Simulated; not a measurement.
# Sn, LDA: a self-consistent calculation at fixed positions

Program: an electronic-structure code (development build), plane waves with its own PAW datasets. The system is an isolated atom, molecule or cluster in a periodic box.

## Input

Lengths are in Å, energies in eV and positions fractional. Keys for the starting density, mixing and convergence are left out.

```yaml
crystal:
  lattice:
    - [10.59938, 0.0, 0.0]
    - [0.0, 10.443924, 0.0]
    - [0.0, 0.0, 9.99827]
  atoms:
    - { symbol: Sn, position: [0.493986, 0.667531, 0.245148] }
kpoints:
  mp_grid: { grid: [1, 1, 1], shift: [0.0, 0.0, 0.0] }
magnetization:
  spin_polarized: false
scf:
  occupations: { method: fermi_dirac }
  lower_state_search: "off"
hamiltonian:
  pseudopotentials: { kind: paw }
  xc: lda
basis:
  ecutwfc: 420
```

## Result

- Free energy: -5875.4327 eV per cell, -5875.4327 eV per atom (its zero depends on the PAW datasets)
- Energy extrapolated to zero smearing: -5875.2417 eV per cell
- Valence electrons: 14
- k-points at the start of the run: 1
- Spin: not polarised

Electrons near each atom are the smooth valence density's integral over a sphere (radii in Å: Sn 1.40). The spheres may overlap, only waves up to 11 Å⁻¹ are summed, and the values aren't ionic charges.

| Atom | Electrons |
|---|---|
| Sn 1 | 11.98 |

Long-wave Fourier components of the smooth valence density, as its integral over the cell times exp(-iG·r), in electrons:

| h k l | d, Å | Re | Im |
|---|---|---|---|
| 1 0 0 | 10.599 | -13.2 | -0.50 |
| 0 1 0 | 10.444 | -6.53 | 11.5 |
| 0 0 1 | 9.998 | 0.40 | -13.1 |
| 1 1 0 | 7.439 | 6.59 | -10.6 |
| 1 -1 0 | 7.439 | 5.77 | 11.1 |
| 1 0 1 | 7.273 | -0.85 | 12.4 |
| 1 0 -1 | 7.273 | 0.09 | -12.4 |
| 0 1 1 | 7.222 | 10.6 | 6.47 |
| 0 1 -1 | 7.222 | -11.0 | -5.82 |
| 1 1 1 | 5.968 | -9.83 | -6.53 |
| 1 1 -1 | 5.968 | 10.2 | 5.92 |
| 1 -1 1 | 5.968 | 10.6 | -5.13 |
| 1 -1 -1 | 5.968 | -10.3 | 5.77 |
| 2 0 0 | 5.300 | 11.3 | 0.85 |

This state isn't known to be the ground state.
